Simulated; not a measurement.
# Al2N6Ti8, PBE: a self-consistent calculation at fixed positions

Program: an electronic-structure code (development build), plane waves with its own PAW datasets. The cell is strained, with displaced atoms. It was generated, and needn't be a real material.

## Input

Lengths are in Å, energies in eV and positions fractional. Keys for the starting density, mixing and convergence are left out.

```yaml
crystal:
  lattice:
    - [1.494006, 2.622191, 0.118995]
    - [-1.497779, 2.624369, 0.072833]
    - [0.361079, 0.866318, 23.526204]
  atoms:
    - { symbol: Al, position: [0.34209, 0.300509, 0.252082] }
    - { symbol: Al, position: [0.654732, 0.674401, 0.747506] }
    - { symbol: "N", position: [0.994281, 0.993219, 0.000533] }
    - { symbol: "N", position: [0.010225, 0.942236, 0.500419] }
    - { symbol: Ti, position: [0.011876, 0.976868, 0.151778] }
    - { symbol: Ti, position: [0.999065, 0.00145, 0.656324] }
    - { symbol: Ti, position: [0.042993, 0.979085, 0.342162] }
    - { symbol: Ti, position: [0.00448, 0.0378, 0.846027] }
    - { symbol: Ti, position: [0.326408, 0.323259, 0.055366] }
    - { symbol: Ti, position: [0.63736, 0.706592, 0.552453] }
    - { symbol: Ti, position: [0.33946, 0.315901, 0.441118] }
    - { symbol: Ti, position: [0.634778, 0.688225, 0.949728] }
    - { symbol: "N", position: [0.657477, 0.669244, 0.1059] }
    - { symbol: "N", position: [0.28261, 0.361116, 0.606284] }
    - { symbol: "N", position: [0.664865, 0.639348, 0.397921] }
    - { symbol: "N", position: [0.343072, 0.336717, 0.895272] }
kpoints:
  mp_grid: { grid: [7, 7, 1], shift: [0.5, 0.0, 0.5] }
magnetization:
  spin_polarized: false
scf:
  occupations: { method: fermi_dirac }
  lower_state_search: "off"
hamiltonian:
  pseudopotentials: { kind: paw }
  xc: pbe
basis:
  ecutwfc: 420
```

## Result

- Free energy: -23398.3992 eV per cell, -1462.3999 eV per atom (its zero depends on the PAW datasets)
- Energy extrapolated to zero smearing: -23398.3161 eV per cell
- Valence electrons: 132
- k-points at the start of the run: 25
- Spin: not polarised

Electrons near each atom are the smooth valence density's integral over a sphere (radii in Å: Al 1.40, N 1.02, Ti 1.40). The spheres may overlap, only waves up to 11 Å⁻¹ are summed, and the values aren't ionic charges.

| Atom | Electrons |
|---|---|
| Al 1 | 2.18 |
| Al 2 | 2.18 |
| N 3 | 5.03 |
| N 4 | 4.98 |
| Ti 5 | 11.49 |
| Ti 6 | 11.38 |
| Ti 7 | 11.24 |
| Ti 8 | 11.31 |
| Ti 9 | 11.65 |
| Ti 10 | 11.60 |
| Ti 11 | 11.74 |
| Ti 12 | 11.60 |
| N 13 | 5.12 |
| N 14 | 5.02 |
| N 15 | 5.09 |
| N 16 | 5.02 |

Long-wave Fourier components of the smooth valence density, as its integral over the cell times exp(-iG·r), in electrons:

| h k l | d, Å | Re | Im |
|---|---|---|---|
| 0 0 1 | 23.470 | 0.54 | -0.71 |
| 0 0 2 | 11.735 | 28.0 | -0.22 |
| 0 0 3 | 7.824 | 1.43 | -1.48 |
| 0 0 4 | 5.868 | -24.3 | -0.31 |
| 0 0 5 | 4.694 | -1.05 | 0.02 |
| 0 0 6 | 3.912 | 10.5 | 1.13 |
| 0 0 7 | 3.353 | 3.32 | 3.10 |
| 0 0 8 | 2.934 | -9.57 | -1.08 |
| 1 1 1 | 2.623 | 3.22 | -0.89 |
| 1 1 0 | 2.618 | 11.7 | -2.06 |
| 0 0 9 | 2.608 | 2.06 | 4.55 |
| 0 1 0 | 2.600 | 14.6 | 1.97 |
| 1 1 2 | 2.596 | -12.8 | 1.92 |
| 1 0 1 | 2.596 | -2.91 | 1.08 |

This state isn't known to be the ground state.
